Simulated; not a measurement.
# Ca7N2Tl3, PBEsol: a self-consistent calculation at fixed positions

Program: an electronic-structure code (development build), plane waves with its own PAW datasets. The cell matches entry 1534071 of the Crystallography Open Database, at 1.001 times its volume per atom.

## Input

Lengths are in Å, energies in eV and positions fractional. Keys for the starting density, mixing and convergence are left out.

```yaml
crystal:
  lattice:
    - [4.901967, 0.0, 0.0]
    - [2.450983, -12.385119, 0.0]
    - [0.0, 0.0, -4.881959]
  atoms:
    - { symbol: Ca, position: [0.0, 0.0, 0.0] }
    - { symbol: "N", position: [0.1027, 0.7946, 0.0] }
    - { symbol: "N", position: [0.8973, 0.2054, 0.0] }
    - { symbol: Ca, position: [0.40004, 0.19992, 0.0] }
    - { symbol: Ca, position: [0.59996, 0.80008, 0.0] }
    - { symbol: Ca, position: [0.1982, 0.6036, 0.0] }
    - { symbol: Ca, position: [0.8018, 0.3964, 0.0] }
    - { symbol: Tl, position: [0.29317, 0.41366, 0.5] }
    - { symbol: Tl, position: [0.70683, 0.58634, 0.5] }
    - { symbol: Tl, position: [0.5, 0.0, 0.5] }
    - { symbol: Ca, position: [0.0998, 0.8004, 0.5] }
    - { symbol: Ca, position: [0.9002, 0.1996, 0.5] }
kpoints:
  mp_grid: { grid: [4, 2, 4], shift: [0.5, 0.5, 0.5] }
magnetization:
  spin_polarized: false
scf:
  occupations: { method: fermi_dirac }
  lower_state_search: "off"
hamiltonian:
  pseudopotentials: { kind: paw }
  xc: pbesol
basis:
  ecutwfc: 420
```

## Result

- Free energy: -47208.5830 eV per cell, -3934.0486 eV per atom (its zero depends on the PAW datasets)
- Energy extrapolated to zero smearing: -47208.4623 eV per cell
- Valence electrons: 119
- k-points at the start of the run: 8
- Spin: not polarised

Electrons near each atom are the smooth valence density's integral over a sphere (radii in Å: Ca 1.40, N 1.02, Tl 1.40). The spheres may overlap, only waves up to 11 Å⁻¹ are summed, and the values aren't ionic charges.

| Atom | Electrons |
|---|---|
| Ca 1 | 8.48 |
| N 2 | 4.71 |
| N 3 | 4.71 |
| Ca 4 | 8.52 |
| Ca 5 | 8.52 |
| Ca 6 | 8.50 |
| Ca 7 | 8.50 |
| Tl 8 | 11.34 |
| Tl 9 | 11.34 |
| Tl 10 | 11.36 |
| Ca 11 | 8.53 |
| Ca 12 | 8.53 |

Long-wave Fourier components of the smooth valence density, as its integral over the cell times exp(-iG·r), in electrons:

| h k l | d, Å | Re | Im |
|---|---|---|---|
| 0 1 0 | 12.385 | 0.06 | 0.00 |
| 0 2 0 | 6.193 | -0.87 | 0.00 |
| 0 0 1 | 4.882 | 1.86 | 0.00 |
| 1 1 0 | 4.809 | 4.30 | 0.00 |
| 1 0 0 | 4.809 | 4.30 | 0.00 |
| 0 1 1 | 4.542 | 4.93 | 0.00 |
| 0 1 -1 | 4.542 | 4.93 | 0.00 |
| 1 2 0 | 4.215 | -3.48 | 0.00 |
| 1 -1 0 | 4.215 | -3.48 | 0.00 |
| 0 3 0 | 4.128 | -6.90 | 0.00 |
| 0 2 1 | 3.834 | -13.7 | 0.00 |
| 0 2 -1 | 3.834 | -13.7 | 0.00 |
| 1 3 0 | 3.485 | -12.9 | 0.00 |
| 1 -2 0 | 3.485 | -12.9 | 0.00 |

This state isn't known to be the ground state.
